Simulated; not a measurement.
# Re2B2Ge2, a composed functional: a self-consistent calculation at fixed positions

Program: an electronic-structure code (development build), plane waves with its own PAW datasets. The cell is a known structure type with other elements put in, at an estimated volume. It was generated, and needn't be a real material.

## Input

Lengths are in Å, energies in eV and positions fractional. Keys for the starting density, mixing and convergence are left out.

```yaml
crystal:
  lattice:
    - [2.994229, 0.0, 0.0]
    - [0.0, 2.994229, 0.0]
    - [0.0, 0.0, 7.549783]
  atoms:
    - { symbol: Re, position: [0.75, 0.75, 0.73063] }
    - { symbol: Re, position: [0.25, 0.25, 0.26937] }
    - { symbol: B, position: [0.25, 0.25, 0.9146] }
    - { symbol: B, position: [0.75, 0.75, 0.0854] }
    - { symbol: Ge, position: [0.75, 0.75, 0.4152] }
    - { symbol: Ge, position: [0.25, 0.25, 0.5848] }
kpoints:
  mp_grid: { grid: [6, 6, 3], shift: [0.5, 0.5, 0.0] }
magnetization:
  spin_polarized: false
scf:
  occupations: { method: fermi_dirac }
  lower_state_search: "off"
hamiltonian:
  pseudopotentials: { kind: paw }
  xc: { exchange: pbe, correlation: pbe }
basis:
  ecutwfc: 420
```

## Result

- Free energy: -30631.7741 eV per cell, -5105.2957 eV per atom (its zero depends on the PAW datasets)
- Energy extrapolated to zero smearing: -30631.7683 eV per cell
- Valence electrons: 64
- k-points at the start of the run: 12
- Spin: not polarised

Electrons near each atom are the smooth valence density's integral over a sphere (radii in Å: Re 1.40, B 1.15, Ge 1.40). The spheres may overlap, only waves up to 11 Å⁻¹ are summed, and the values aren't ionic charges.

| Atom | Electrons |
|---|---|
| Re 1 | 14.28 |
| Re 2 | 14.28 |
| B 3 | 2.37 |
| B 4 | 2.37 |
| Ge 5 | 14.57 |
| Ge 6 | 14.57 |

Long-wave Fourier components of the smooth valence density, as its integral over the cell times exp(-iG·r), in electrons:

| h k l | d, Å | Re | Im |
|---|---|---|---|
| 0 0 1 | 7.550 | -21.2 | 0.00 |
| 0 0 2 | 3.775 | -7.42 | 0.00 |
| 0 1 1 | 2.783 | -4.56 | 0.00 |
| 0 1 -1 | 2.783 | 4.56 | 0.00 |
| 1 0 1 | 2.783 | -4.56 | 0.00 |
| 1 0 -1 | 2.783 | 4.56 | 0.00 |
| 0 0 3 | 2.517 | 5.35 | 0.00 |
| 0 1 2 | 2.346 | -10.2 | 0.00 |
| 0 1 -2 | 2.346 | 10.2 | 0.00 |
| 1 0 2 | 2.346 | -10.2 | 0.00 |
| 1 0 -2 | 2.346 | 10.2 | 0.00 |
| 1 1 0 | 2.117 | -26.4 | 0.00 |
| 1 -1 0 | 2.117 | 26.4 | 0.00 |
| 1 1 1 | 2.039 | 13.3 | 0.00 |

This state isn't known to be the ground state.
